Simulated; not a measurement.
# Ru3Ca, a composed functional: a self-consistent calculation at fixed positions

Program: an electronic-structure code (development build), plane waves with its own PAW datasets. The cell is a known structure type with other elements put in, at an estimated volume. It was generated, and needn't be a real material.

## Input

Lengths are in Å, energies in eV and positions fractional. Keys for the starting density, mixing and convergence are left out.

```yaml
crystal:
  lattice:
    - [4.091694, 0.0, 0.0]
    - [0.0, 4.091694, 0.0]
    - [0.0, 0.0, 4.091694]
  atoms:
    - { symbol: Ru, position: [0.0, 0.5, 0.5] }
    - { symbol: Ru, position: [0.5, 0.0, 0.5] }
    - { symbol: Ru, position: [0.5, 0.5, 0.0] }
    - { symbol: Ca, position: [0.0, 0.0, 0.0] }
kpoints:
  mp_grid: { grid: [3, 3, 3], shift: [0, 0, 0] }
magnetization:
  spin_polarized: false
scf:
  occupations: { method: gaussian, width: 0.0399 }
hamiltonian:
  pseudopotentials: { kind: paw }
  xc:
    exchange: pbe
    correlation: pbe
    exx: { coeff: 0.262, omega: 0.155 }
basis:
  ecutwfc: 420
```

## Result

The hybrid ran on the mesh above. Its free energy and density were then corrected to a 5×5×5 mesh, by adding the change that a PBE run showed between the two meshes.

- Free energy: -19455.3276 eV per cell, -4863.8319 eV per atom (its zero depends on the PAW datasets)
- Valence electrons: 58
- k-points at the start of the run: 4
- Spin: not polarised

Electrons near each atom are the smooth valence density's integral over a sphere (radii in Å: Ru 1.40, Ca 1.40). The spheres may overlap, only waves up to 11 Å⁻¹ are summed, and the values aren't ionic charges.

| Atom | Electrons |
|---|---|
| Ru 1 | 14.99 |
| Ru 2 | 14.99 |
| Ru 3 | 14.99 |
| Ca 4 | 8.85 |

Long-wave Fourier components of the smooth valence density, as its integral over the cell times exp(-iG·r), in electrons:

| h k l | d, Å | Re | Im |
|---|---|---|---|
| 0 0 1 | 4.092 | -4.93 | 0.00 |
| 0 1 0 | 4.092 | -4.93 | 0.00 |
| 1 0 0 | 4.092 | -4.93 | 0.00 |
| 0 1 1 | 2.893 | -3.85 | 0.00 |
| 0 1 -1 | 2.893 | -3.85 | 0.00 |
| 1 0 1 | 2.893 | -3.85 | 0.00 |
| 1 0 -1 | 2.893 | -3.85 | 0.00 |
| 1 1 0 | 2.893 | -3.85 | 0.00 |
| 1 -1 0 | 2.893 | -3.85 | 0.00 |
| 1 1 1 | 2.362 | 26.5 | 0.00 |
| 1 1 -1 | 2.362 | 26.5 | 0.00 |
| 1 -1 1 | 2.362 | 26.5 | 0.00 |
| 1 -1 -1 | 2.362 | 26.5 | 0.00 |
| 0 0 2 | 2.046 | 21.6 | 0.00 |

This state isn't known to be the ground state.
